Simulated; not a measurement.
# Mn2VTa, r2SCAN: a self-consistent calculation at fixed positions

Program: an electronic-structure code (development build), plane waves with its own PAW datasets. The cell is a known structure type with other elements put in, then strained and with its atoms displaced. It was generated, and needn't be a real material.

## Input

Lengths are in Å, energies in eV and positions fractional. Keys for the starting density, mixing and convergence are left out.

```yaml
crystal:
  lattice:
    - [0.010278, 2.966603, 2.991997]
    - [3.182544, -0.148304, 3.150578]
    - [3.076968, 3.019609, -0.042728]
  atoms:
    - { symbol: Mn, position: [0.258205, 0.21296, 0.264734] }
    - { symbol: Mn, position: [0.651476, 0.758122, 0.73674] }
    - { symbol: V, position: [0.473131, 0.495662, 0.468029] }
    - { symbol: Ta, position: [0.970864, 0.027066, 0.939205] }
kpoints:
  mp_grid: { grid: [5, 5, 5], shift: [0.0, 0.0, 0.0] }
magnetization:
  spin_polarized: false
scf:
  occupations: { method: tetrahedron }
  lower_state_search: "off"
hamiltonian:
  pseudopotentials: { kind: paw }
  xc: r2scan
basis:
  ecutwfc: 500
```

## Result

- Free energy: -20668.0319 eV per cell, -5167.0080 eV per atom (its zero depends on the PAW datasets)
- Valence electrons: 56
- k-points at the start of the run: 63
- Spin: not polarised

Electrons near each atom are the smooth valence density's integral over a sphere (radii in Å: Mn 1.40, V 1.40, Ta 1.40). The spheres may overlap, only waves up to 11 Å⁻¹ are summed, and the values aren't ionic charges.

| Atom | Electrons |
|---|---|
| Mn 1 | 14.88 |
| Mn 2 | 14.84 |
| V 3 | 12.18 |
| Ta 4 | 11.34 |

Long-wave Fourier components of the smooth valence density, as its integral over the cell times exp(-iG·r), in electrons:

| h k l | d, Å | Re | Im |
|---|---|---|---|
| 0 1 0 | 3.732 | 1.84 | -1.36 |
| 0 0 1 | 3.568 | -3.88 | 1.11 |
| 1 1 1 | 3.500 | 4.59 | 1.72 |
| 1 0 0 | 3.485 | -8.73 | -2.27 |
| 0 1 1 | 3.122 | -6.27 | 1.59 |
| 1 1 0 | 3.086 | -4.30 | -5.95 |
| 1 0 1 | 3.061 | -4.99 | 1.37 |
| 0 1 -1 | 2.247 | 26.1 | -1.78 |
| 1 2 1 | 2.235 | 24.7 | 10.9 |
| 1 -1 0 | 2.218 | 24.5 | 5.12 |
| 1 0 -1 | 2.157 | 24.8 | 3.46 |
| 1 1 2 | 2.155 | 21.8 | 11.5 |
| 2 1 1 | 2.107 | 18.3 | 13.0 |
| 0 2 1 | 1.924 | -4.73 | -1.67 |

This state isn't known to be the ground state.
